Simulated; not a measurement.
# Mn2P2Er2, a composed functional: a self-consistent calculation at fixed positions

Program: an electronic-structure code (development build), plane waves with its own PAW datasets. The cell is a known structure type with other elements put in, at an estimated volume. It was generated, and needn't be a real material.

## Input

Lengths are in Å, energies in eV and positions fractional. Keys for the starting density, mixing and convergence are left out.

```yaml
crystal:
  lattice:
    - [4.56775192, 0.0, 0.0]
    - [0.0, 4.56775192, 0.0]
    - [0.0, 0.0, 6.58361913]
  atoms:
    - { symbol: Mn, position: [0.0, 0.0, 0.0] }
    - { symbol: Mn, position: [0.5, 0.5, 0.0] }
    - { symbol: P, position: [0.0, 0.5, 0.7638] }
    - { symbol: P, position: [0.5, 0.0, 0.2362] }
    - { symbol: Er, position: [0.0, 0.0, 0.5] }
    - { symbol: Er, position: [0.5, 0.5, 0.5] }
kpoints:
  mp_grid: { grid: [4, 4, 3], shift: [0.5, 0.5, 0.0] }
magnetization:
  spin_polarized: false
scf:
  occupations: { method: cold, width: 0.0112 }
hamiltonian:
  pseudopotentials: { kind: paw }
  xc: { exchange: r2scan, correlation: pbe }
basis:
  ecutwfc: 500
```

## Result

- Free energy: -33511.4205 eV per cell, -5585.2368 eV per atom (its zero depends on the PAW datasets)
- Energy extrapolated to zero smearing: -33511.4202 eV per cell
- Valence electrons: 84
- k-points at the start of the run: 24 (the crystal's symmetry wasn't imposed)
- Spin: not polarised

Electrons near each atom are the smooth valence density's integral over a sphere (radii in Å: Mn 1.40, P 1.39, Er 1.40). The spheres may overlap, only waves up to 11 Å⁻¹ are summed, and the values aren't ionic charges.

| Atom | Electrons |
|---|---|
| Mn 1 | 13.91 |
| Mn 2 | 13.91 |
| P 3 | 4.54 |
| P 4 | 4.54 |
| Er 5 | 20.06 |
| Er 6 | 20.06 |

Long-wave Fourier components of the smooth valence density, as its integral over the cell times exp(-iG·r), in electrons:

| h k l | d, Å | Re | Im |
|---|---|---|---|
| 0 0 1 | 6.584 | -11.3 | 0.00 |
| 0 1 1 | 3.753 | 0.03 | -5.31 |
| 0 1 -1 | 3.753 | -0.03 | 5.31 |
| 1 0 1 | 3.753 | 0.01 | 5.33 |
| 1 0 -1 | 3.753 | -0.01 | -5.33 |
| 0 0 2 | 3.292 | 48.2 | 0.00 |
| 1 1 0 | 3.230 | 47.8 | 0.05 |
| 1 -1 0 | 3.230 | 47.9 | -0.13 |
| 1 1 1 | 2.900 | -8.41 | 0.02 |
| 1 1 -1 | 2.900 | -8.41 | 0.02 |
| 1 -1 1 | 2.900 | -8.41 | -0.05 |
| 1 -1 -1 | 2.900 | -8.41 | -0.05 |
| 0 1 2 | 2.671 | 0.01 | -0.19 |
| 0 1 -2 | 2.671 | -0.01 | 0.19 |

This state isn't known to be the ground state.
